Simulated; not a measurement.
# CaO, r2SCAN: a self-consistent calculation at fixed positions

Program: an electronic-structure code (development build), plane waves with its own PAW datasets. The cell matches entry 9006717 of the Crystallography Open Database, at 1.013 times its volume per atom.

## Input

Lengths are in Å, energies in eV and positions fractional. Keys for the starting density, mixing and convergence are left out.

```yaml
crystal:
  lattice:
    - [0.0, 2.43864035, 2.43864035]
    - [2.43864035, 0.0, 2.43864035]
    - [2.43864035, 2.43864035, 0.0]
  atoms:
    - { symbol: Ca, position: [0.0, 0.0, 0.0] }
    - { symbol: O, position: [0.5, 0.5, 0.5] }
kpoints:
  mp_grid: { grid: [6, 6, 6], shift: [0.0, 0.0, 0.0] }
magnetization:
  spin_polarized: false
scf:
  occupations: { method: fermi_dirac, width: 0.0428 }
  lower_state_search: "off"
hamiltonian:
  pseudopotentials: { kind: paw }
  xc: r2scan
basis:
  ecutwfc: 500
```

## Result

- Free energy: -2394.0689 eV per cell, -1197.0344 eV per atom (its zero depends on the PAW datasets)
- Energy extrapolated to zero smearing: -2394.0689 eV per cell
- Valence electrons: 16
- k-points at the start of the run: 16
- Spin: not polarised

Electrons near each atom are the smooth valence density's integral over a sphere (radii in Å: Ca 1.40, O 0.95). The spheres may overlap, only waves up to 11 Å⁻¹ are summed, and the values aren't ionic charges.

| Atom | Electrons |
|---|---|
| Ca 1 | 8.57 |
| O 2 | 5.68 |

Long-wave Fourier components of the smooth valence density, as its integral over the cell times exp(-iG·r), in electrons:

| h k l | d, Å | Re | Im |
|---|---|---|---|
| 0 0 1 | 2.816 | 0.94 | 0.00 |
| 0 1 0 | 2.816 | 0.94 | 0.00 |
| 1 0 0 | 2.816 | 0.94 | 0.00 |
| 1 1 1 | 2.816 | 0.94 | 0.00 |
| 0 1 1 | 2.439 | 8.55 | 0.00 |
| 1 0 1 | 2.439 | 8.55 | 0.00 |
| 1 1 0 | 2.439 | 8.55 | 0.00 |
| 1 2 1 | 1.724 | 5.08 | 0.00 |
| 2 1 1 | 1.724 | 5.08 | 0.00 |
| 0 1 -1 | 1.724 | 5.08 | 0.00 |
| 1 0 -1 | 1.724 | 5.08 | 0.00 |
| 1 1 2 | 1.724 | 5.08 | 0.00 |
| 1 -1 0 | 1.724 | 5.08 | 0.00 |
| 0 1 2 | 1.471 | 0.24 | 0.00 |

This state isn't known to be the ground state.
